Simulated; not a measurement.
# Li3LaBi2, r2SCAN: a self-consistent calculation at fixed positions

Program: an electronic-structure code (development build), plane waves with its own PAW datasets. The cell matches entry 2020120 of the Crystallography Open Database, at 0.992 times its volume per atom.

## Input

Lengths are in Å, energies in eV and positions fractional. Keys for the starting density, mixing and convergence are left out.

```yaml
crystal:
  lattice:
    - [4.688954, 0.0, 0.0]
    - [-2.344477, 4.060758, 0.0]
    - [0.0, 0.0, 7.523771]
  atoms:
    - { symbol: Li, position: [0.3333, 0.6667, 0.646] }
    - { symbol: Li, position: [0.6667, 0.3333, 0.354] }
    - { symbol: Li, position: [0.0, 0.0, 0.5] }
    - { symbol: La, position: [0.0, 0.0, 0.0] }
    - { symbol: Bi, position: [0.3333, 0.6667, 0.25575] }
    - { symbol: Bi, position: [0.6667, 0.3333, 0.74425] }
kpoints:
  mp_grid: { grid: [5, 5, 3], shift: [0.0, 0.0, 0.0] }
magnetization:
  spin_polarized: false
scf:
  occupations: { method: gaussian, width: 0.0177 }
  lower_state_search: "off"
hamiltonian:
  pseudopotentials: { kind: paw }
  xc: r2scan
basis:
  ecutwfc: 500
```

## Result

- Free energy: -31707.4697 eV per cell, -5284.5783 eV per atom (its zero depends on the PAW datasets)
- Energy extrapolated to zero smearing: -31707.4697 eV per cell
- Valence electrons: 50
- k-points at the start of the run: 24
- Spin: not polarised

Electrons near each atom are the smooth valence density's integral over a sphere (radii in Å: Li 1.40, La 1.40, Bi 1.40). The spheres may overlap, only waves up to 11 Å⁻¹ are summed, and the values aren't ionic charges.

| Atom | Electrons |
|---|---|
| Li 1 | 2.73 |
| Li 2 | 2.73 |
| Li 3 | 2.47 |
| La 4 | 8.15 |
| Bi 5 | 13.08 |
| Bi 6 | 13.08 |

Long-wave Fourier components of the smooth valence density, as its integral over the cell times exp(-iG·r), in electrons:

| h k l | d, Å | Re | Im |
|---|---|---|---|
| 0 0 1 | 7.524 | 2.16 | 0.00 |
| 0 1 0 | 4.061 | -4.53 | 0.00 |
| 1 0 0 | 4.061 | -4.53 | 0.00 |
| 1 -1 0 | 4.061 | -4.55 | 0.00 |
| 0 0 2 | 3.762 | -13.3 | 0.00 |
| 0 1 1 | 3.574 | 18.3 | 0.00 |
| 0 1 -1 | 3.574 | -8.86 | 0.00 |
| 1 0 1 | 3.574 | -8.86 | 0.00 |
| 1 0 -1 | 3.574 | 18.3 | 0.00 |
| 1 -1 1 | 3.574 | 18.3 | 0.00 |
| 1 -1 -1 | 3.574 | -8.86 | 0.00 |
| 0 1 2 | 2.760 | 14.8 | 0.00 |
| 0 1 -2 | 2.760 | 10.6 | 0.00 |
| 1 0 2 | 2.760 | 10.6 | 0.00 |

This state isn't known to be the ground state.
